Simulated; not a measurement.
# F3RbCa, PBE: a self-consistent calculation at fixed positions

Program: an electronic-structure code (development build), plane waves with its own PAW datasets. The cell is strained, with displaced atoms. It was generated, and needn't be a real material.

## Input

Lengths are in Å, energies in eV and positions fractional. Keys for the starting density, mixing and convergence are left out.

```yaml
crystal:
  lattice:
    - [4.428723, 0.006956, 0.006142]
    - [0.006956, 4.431227, -0.001821]
    - [0.006142, -0.001821, 4.433672]
  atoms:
    - { symbol: F, position: [0.00657, 0.5029, 0.500008] }
    - { symbol: F, position: [0.490992, 0.977545, 0.507405] }
    - { symbol: F, position: [0.484895, 0.507809, 0.999338] }
    - { symbol: Rb, position: [0.015511, 0.001756, 0.989173] }
    - { symbol: Ca, position: [0.50017, 0.489181, 0.490353] }
kpoints:
  mp_grid: { grid: [4, 4, 4], shift: [0.0, 0.5, 0.5] }
magnetization:
  spin_polarized: false
scf:
  occupations: { method: fermi_dirac }
  lower_state_search: "off"
hamiltonian:
  pseudopotentials: { kind: paw }
  xc: pbe
basis:
  ecutwfc: 420
```

## Result

- Free energy: -7518.1446 eV per cell, -1503.6289 eV per atom (its zero depends on the PAW datasets)
- Energy extrapolated to zero smearing: -7518.1446 eV per cell
- Valence electrons: 40
- k-points at the start of the run: 32
- Spin: not polarised

Electrons near each atom are the smooth valence density's integral over a sphere (radii in Å: F 0.96, Rb 1.40, Ca 1.40). The spheres may overlap, only waves up to 11 Å⁻¹ are summed, and the values aren't ionic charges.

| Atom | Electrons |
|---|---|
| F 1 | 6.72 |
| F 2 | 6.72 |
| F 3 | 6.72 |
| Rb 4 | 7.46 |
| Ca 5 | 8.75 |

Long-wave Fourier components of the smooth valence density, as the integral over the cell of the density times exp(-iG·r), in electrons:

| h k l | d, Å | Re | Im |
|---|---|---|---|
| 0 0 1 | 4.434 | -7.65 | 0.30 |
| 0 1 0 | 4.431 | -7.70 | 0.79 |
| 1 0 0 | 4.429 | -7.65 | -1.83 |
| 1 0 1 | 3.138 | 4.62 | -0.05 |
| 1 1 0 | 3.137 | 4.67 | -0.60 |
| 0 1 -1 | 3.135 | 4.68 | -1.17 |
| 0 1 1 | 3.133 | 4.56 | 0.62 |
| 1 0 -1 | 3.129 | 4.51 | -0.78 |
| 1 -1 0 | 3.127 | 4.51 | 0.65 |
| 1 1 1 | 2.563 | 13.4 | -0.05 |
| 1 1 -1 | 2.559 | 13.2 | 0.52 |
| 1 -1 1 | 2.559 | 13.4 | -0.04 |
| 1 -1 -1 | 2.553 | 13.4 | 0.54 |
| 0 0 2 | 2.217 | 19.9 | 0.46 |

This state isn't known to be the ground state.
